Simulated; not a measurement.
# As4B2Rb6, PBE: a self-consistent calculation at fixed positions

Program: an electronic-structure code (development build), plane waves with its own PAW datasets. The cell matches entry 8103899 of the Crystallography Open Database, at 0.984 times its volume per atom.

## Input

Lengths are in Å, energies in eV and positions fractional. Keys for the starting density, mixing and convergence are left out.

```yaml
crystal:
  lattice:
    - [4.85915, 4.695505, 0.0]
    - [4.85915, -4.695505, 0.0]
    - [3.451071, 0.0, -8.954362]
  atoms:
    - { symbol: As, position: [0.0956, 0.6534, 0.6431] }
    - { symbol: As, position: [0.3466, 0.9044, 0.8569] }
    - { symbol: As, position: [0.9044, 0.3466, 0.3569] }
    - { symbol: As, position: [0.6534, 0.0956, 0.1431] }
    - { symbol: B, position: [0.22, 0.78, 0.75] }
    - { symbol: B, position: [0.78, 0.22, 0.25] }
    - { symbol: Rb, position: [0.1523, 0.8477, 0.25] }
    - { symbol: Rb, position: [0.8477, 0.1523, 0.75] }
    - { symbol: Rb, position: [0.346, 0.2414, 0.5181] }
    - { symbol: Rb, position: [0.7586, 0.654, 0.9819] }
    - { symbol: Rb, position: [0.654, 0.7586, 0.4819] }
    - { symbol: Rb, position: [0.2414, 0.346, 0.0181] }
kpoints:
  mp_grid: { grid: [3, 3, 2], shift: [0.5, 0.5, 0.5] }
magnetization:
  spin_polarized: false
scf:
  occupations: { method: fermi_dirac }
  lower_state_search: "off"
hamiltonian:
  pseudopotentials: { kind: paw }
  xc: pbe
basis:
  ecutwfc: 420
```

## Result

- Free energy: -39344.2499 eV per cell, -3278.6875 eV per atom (its zero depends on the PAW datasets)
- Energy extrapolated to zero smearing: -39344.2499 eV per cell
- Valence electrons: 120
- k-points at the start of the run: 6
- Spin: not polarised

Electrons near each atom are the smooth valence density's integral over a sphere (radii in Å: As 1.40, B 1.15, Rb 1.40). The spheres may overlap, only waves up to 11 Å⁻¹ are summed, and the values aren't ionic charges.

| Atom | Electrons |
|---|---|
| As 1 | 14.28 |
| As 2 | 14.28 |
| As 3 | 14.28 |
| As 4 | 14.28 |
| B 5 | 3.00 |
| B 6 | 3.00 |
| Rb 7 | 7.46 |
| Rb 8 | 7.46 |
| Rb 9 | 7.47 |
| Rb 10 | 7.47 |
| Rb 11 | 7.47 |
| Rb 12 | 7.47 |

Long-wave Fourier components of the smooth valence density, as its integral over the cell times exp(-iG·r), in electrons:

| h k l | d, Å | Re | Im |
|---|---|---|---|
| 0 1 0 | 6.523 | 9.00 | 0.00 |
| 1 0 0 | 6.523 | 9.00 | 0.00 |
| 0 1 1 | 6.073 | -7.78 | 0.00 |
| 1 0 1 | 6.073 | 7.78 | 0.00 |
| 0 1 -1 | 4.723 | 35.8 | 0.00 |
| 1 0 -1 | 4.723 | -35.8 | 0.00 |
| 1 -1 0 | 4.696 | -35.9 | 0.00 |
| 1 1 0 | 4.534 | -4.80 | 0.00 |
| 0 0 2 | 4.477 | -3.92 | 0.00 |
| 0 1 2 | 4.238 | -13.4 | 0.00 |
| 1 0 2 | 4.238 | -13.4 | 0.00 |
| 1 -1 -1 | 4.158 | -5.58 | 0.00 |
| 1 -1 1 | 4.158 | 5.58 | 0.00 |
| 1 1 2 | 3.981 | 15.9 | 0.00 |

This state isn't known to be the ground state.
